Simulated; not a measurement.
# Ni4Sn4Th4, PBE: a self-consistent calculation at fixed positions

Program: an electronic-structure code (development build), plane waves with its own PAW datasets. The cell is disordered. It was generated, and needn't be a real material.

## Input

Lengths are in Å, energies in eV and positions fractional. Keys for the starting density, mixing and convergence are left out.

```yaml
crystal:
  lattice:
    - [7.154463, 0.105651, 0.201031]
    - [-0.51955, 5.623225, -0.160665]
    - [-0.685847, -0.807625, 7.660696]
  atoms:
    - { symbol: Ni, position: [0.971787, 0.259118, 0.216738] }
    - { symbol: Ni, position: [0.594872, 0.56275, 0.023589] }
    - { symbol: Ni, position: [0.873608, 0.999657, 0.928906] }
    - { symbol: Ni, position: [0.199821, 0.633608, 0.272776] }
    - { symbol: Sn, position: [0.873087, 0.800229, 0.216128] }
    - { symbol: Sn, position: [0.843286, 0.456431, 0.504617] }
    - { symbol: Sn, position: [0.568579, 0.333704, 0.709652] }
    - { symbol: Sn, position: [0.320882, 0.136547, 0.910393] }
    - { symbol: Th, position: [0.469693, 0.250047, 0.292899] }
    - { symbol: Th, position: [0.019662, 0.506912, 0.888601] }
    - { symbol: Th, position: [0.057241, 0.962802, 0.585368] }
    - { symbol: Th, position: [0.524295, 0.802693, 0.55698] }
kpoints:
  mp_grid: { grid: [3, 3, 3], shift: [0.0, 0.5, 0.0] }
magnetization:
  spin_polarized: false
scf:
  occupations: { method: fermi_dirac }
  lower_state_search: "off"
hamiltonian:
  pseudopotentials: { kind: paw }
  xc: pbe
basis:
  ecutwfc: 420
```

## Result

- Free energy: -100388.4438 eV per cell, -8365.7036 eV per atom (its zero depends on the PAW datasets)
- Energy extrapolated to zero smearing: -100388.2395 eV per cell
- Valence electrons: 176
- k-points at the start of the run: 14
- Spin: not polarised

Electrons near each atom are the smooth valence density's integral over a sphere (radii in Å: Ni 1.38, Sn 1.40, Th 1.40). The spheres may overlap, only waves up to 11 Å⁻¹ are summed, and the values aren't ionic charges.

| Atom | Electrons |
|---|---|
| Ni 1 | 17.46 |
| Ni 2 | 17.32 |
| Ni 3 | 17.41 |
| Ni 4 | 17.42 |
| Sn 5 | 12.46 |
| Sn 6 | 12.55 |
| Sn 7 | 12.56 |
| Sn 8 | 12.43 |
| Th 9 | 8.55 |
| Th 10 | 8.55 |
| Th 11 | 8.58 |
| Th 12 | 8.59 |

Long-wave Fourier components of the smooth valence density, as its integral over the cell times exp(-iG·r), in electrons:

| h k l | d, Å | Re | Im |
|---|---|---|---|
| 0 0 1 | 7.654 | 18.3 | -16.5 |
| 1 0 0 | 7.117 | 18.4 | 16.9 |
| 0 1 0 | 5.585 | -14.1 | -6.95 |
| 1 0 -1 | 5.412 | 10.0 | 25.9 |
| 1 0 1 | 5.032 | -5.21 | -14.8 |
| 0 1 -1 | 4.818 | -4.52 | -19.5 |
| 1 -1 0 | 4.591 | 14.3 | -6.01 |
| 0 1 1 | 4.257 | 17.0 | 11.4 |
| 1 1 0 | 4.220 | 15.3 | -0.53 |
| 1 -1 1 | 4.045 | 49.9 | 19.6 |
| 1 1 -1 | 3.938 | -1.30 | 4.04 |
| 1 -1 -1 | 3.838 | 10.5 | -2.55 |
| 0 0 2 | 3.827 | -4.60 | 4.71 |
| 2 0 0 | 3.559 | 22.0 | 11.4 |

This state isn't known to be the ground state.
